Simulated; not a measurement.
# Cl8Pa2, r2SCAN: a self-consistent calculation at fixed positions

Program: an electronic-structure code (development build), plane waves with its own PAW datasets. The cell is a known structure type with other elements put in, at an estimated volume. It was generated, and needn't be a real material.

## Input

Lengths are in Å, energies in eV and positions fractional. Keys for the starting density, mixing and convergence are left out.

```yaml
crystal:
  lattice:
    - [-4.250579, 4.250579, 3.832939]
    - [4.250579, -4.250579, 3.832939]
    - [4.250579, 4.250579, -3.832939]
  atoms:
    - { symbol: Cl, position: [0.361, 0.804, 0.557] }
    - { symbol: Cl, position: [0.804, 0.747, 0.443] }
    - { symbol: Cl, position: [0.747, 0.804, 0.943] }
    - { symbol: Cl, position: [0.804, 0.361, 0.057] }
    - { symbol: Cl, position: [0.639, 0.196, 0.443] }
    - { symbol: Cl, position: [0.196, 0.639, 0.943] }
    - { symbol: Cl, position: [0.253, 0.196, 0.057] }
    - { symbol: Cl, position: [0.196, 0.253, 0.557] }
    - { symbol: Pa, position: [0.125, 0.875, 0.25] }
    - { symbol: Pa, position: [0.875, 0.125, 0.75] }
kpoints:
  mp_grid: { grid: [3, 3, 3], shift: [0.0, 0.0, 0.0] }
magnetization:
  spin_polarized: false
scf:
  occupations: { method: methfessel_paxton, width: 0.0211 }
  lower_state_search: "off"
hamiltonian:
  pseudopotentials: { kind: paw }
  xc: r2scan
basis:
  ecutwfc: 500
```

## Result

- Free energy: -36004.4387 eV per cell, -3600.4439 eV per atom (its zero depends on the PAW datasets)
- Energy extrapolated to zero smearing: -36004.4379 eV per cell
- Valence electrons: 82
- k-points at the start of the run: 6
- Spin: not polarised

Electrons near each atom are the smooth valence density's integral over a sphere (radii in Å: Cl 1.28, Pa 1.40). The spheres may overlap, only waves up to 11 Å⁻¹ are summed, and the values aren't ionic charges.

| Atom | Electrons |
|---|---|
| Cl 1 | 6.26 |
| Cl 2 | 6.26 |
| Cl 3 | 6.26 |
| Cl 4 | 6.26 |
| Cl 5 | 6.26 |
| Cl 6 | 6.26 |
| Cl 7 | 6.26 |
| Cl 8 | 6.26 |
| Pa 9 | 9.56 |
| Pa 10 | 9.56 |

Long-wave Fourier components of the smooth valence density, as its integral over the cell times exp(-iG·r), in electrons:

| h k l | d, Å | Re | Im |
|---|---|---|---|
| 0 1 0 | 5.693 | 13.1 | 0.00 |
| 0 1 -1 | 5.693 | -13.1 | 0.00 |
| 1 0 0 | 5.693 | 13.1 | 0.00 |
| 1 0 -1 | 5.693 | 13.1 | 0.00 |
| 1 -1 1 | 4.251 | -19.3 | 0.00 |
| 1 -1 -1 | 4.251 | 19.3 | 0.00 |
| 0 1 1 | 3.406 | -1.53 | 0.00 |
| 0 1 -2 | 3.406 | 1.53 | 0.00 |
| 1 0 1 | 3.406 | 1.53 | 0.00 |
| 1 0 -2 | 3.406 | 1.53 | 0.00 |
| 1 -2 0 | 3.406 | 1.53 | 0.00 |
| 1 -2 1 | 3.406 | 1.53 | 0.00 |
| 2 -1 0 | 3.406 | 1.53 | 0.00 |
| 2 -1 -1 | 3.406 | -1.53 | 0.00 |

This state isn't known to be the ground state.
